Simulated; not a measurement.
# Ba3In2O6, a composed functional: a self-consistent calculation at fixed positions

Program: an electronic-structure code (development build), plane waves with its own PAW datasets. The cell is a crystal's, with a point defect. It was generated, and needn't be a real material.

## Input

Lengths are in Å, energies in eV and positions fractional. Keys for the starting density, mixing and convergence are left out.

```yaml
crystal:
  lattice:
    - [0.075004, 4.187764, -0.02959]
    - [4.247916, 0.075004, -0.029282]
    - [2.237358, 2.20808, -11.168242]
  atoms:
    - { symbol: Ba, position: [0.494768, 0.500429, 0.998647] }
    - { symbol: Ba, position: [0.303621, 0.322761, 0.368361] }
    - { symbol: Ba, position: [0.676412, 0.684049, 0.631663] }
    - { symbol: In, position: [0.104061, 0.107488, 0.793573] }
    - { symbol: O, position: [0.897614, 0.901514, 0.201305] }
    - { symbol: O, position: [0.576091, 0.077139, 0.834173] }
    - { symbol: O, position: [0.077866, 0.568975, 0.827524] }
    - { symbol: O, position: [0.416062, 0.909661, 0.169339] }
    - { symbol: In, position: [0.918554, 0.422609, 0.164106] }
    - { symbol: O, position: [0.182799, 0.197789, 0.603356] }
    - { symbol: O, position: [0.804085, 0.799462, 0.40189] }
kpoints:
  mp_grid: { grid: [5, 4, 2], shift: [0.0, 0.5, 0.5] }
magnetization:
  spin_polarized: false
scf:
  occupations: { method: fermi_dirac }
  lower_state_search: "off"
hamiltonian:
  pseudopotentials: { kind: paw }
  xc: { exchange: r2scan, correlation: pbesol }
total_charge: -2
basis:
  ecutwfc: 500
```

## Result

- Free energy: -32564.3848 eV per cell, -2960.3986 eV per atom (its zero depends on the PAW datasets)
- Energy extrapolated to zero smearing: -32564.3270 eV per cell
- Valence electrons: 94
- k-points at the start of the run: 20
- Spin: not polarised

Electrons near each atom are the smooth valence density's integral over a sphere (radii in Å: Ba 1.40, In 1.40, O 0.95). The spheres may overlap, only waves up to 11 Å⁻¹ are summed, and the values aren't ionic charges.

| Atom | Electrons |
|---|---|
| Ba 1 | 7.60 |
| Ba 2 | 7.46 |
| Ba 3 | 7.46 |
| In 4 | 11.82 |
| O 5 | 5.57 |
| O 6 | 5.73 |
| O 7 | 5.73 |
| O 8 | 5.51 |
| In 9 | 11.86 |
| O 10 | 5.69 |
| O 11 | 5.60 |

Long-wave Fourier components of the smooth valence density, as its integral over the cell times exp(-iG·r), in electrons:

| h k l | d, Å | Re | Im |
|---|---|---|---|
| 0 0 1 | 11.137 | 7.39 | 0.95 |
| 0 0 2 | 5.569 | -18.5 | -2.25 |
| 0 1 1 | 4.181 | 2.25 | 4.24 |
| 0 1 0 | 4.160 | 0.82 | -4.39 |
| 1 0 1 | 4.124 | 8.23 | 0.15 |
| 1 0 0 | 4.103 | 9.77 | -0.78 |
| 0 0 3 | 3.712 | -19.0 | -3.90 |
| 0 1 2 | 3.707 | -8.26 | 7.35 |
| 1 0 2 | 3.667 | -8.42 | -0.14 |
| 0 1 -1 | 3.665 | -10.1 | -7.38 |
| 1 0 -1 | 3.625 | -9.33 | 0.30 |
| 0 1 3 | 3.094 | -9.99 | 1.70 |
| 1 0 3 | 3.071 | -15.2 | -3.97 |
| 0 1 -2 | 3.053 | -10.2 | -0.93 |

This state isn't known to be the ground state.
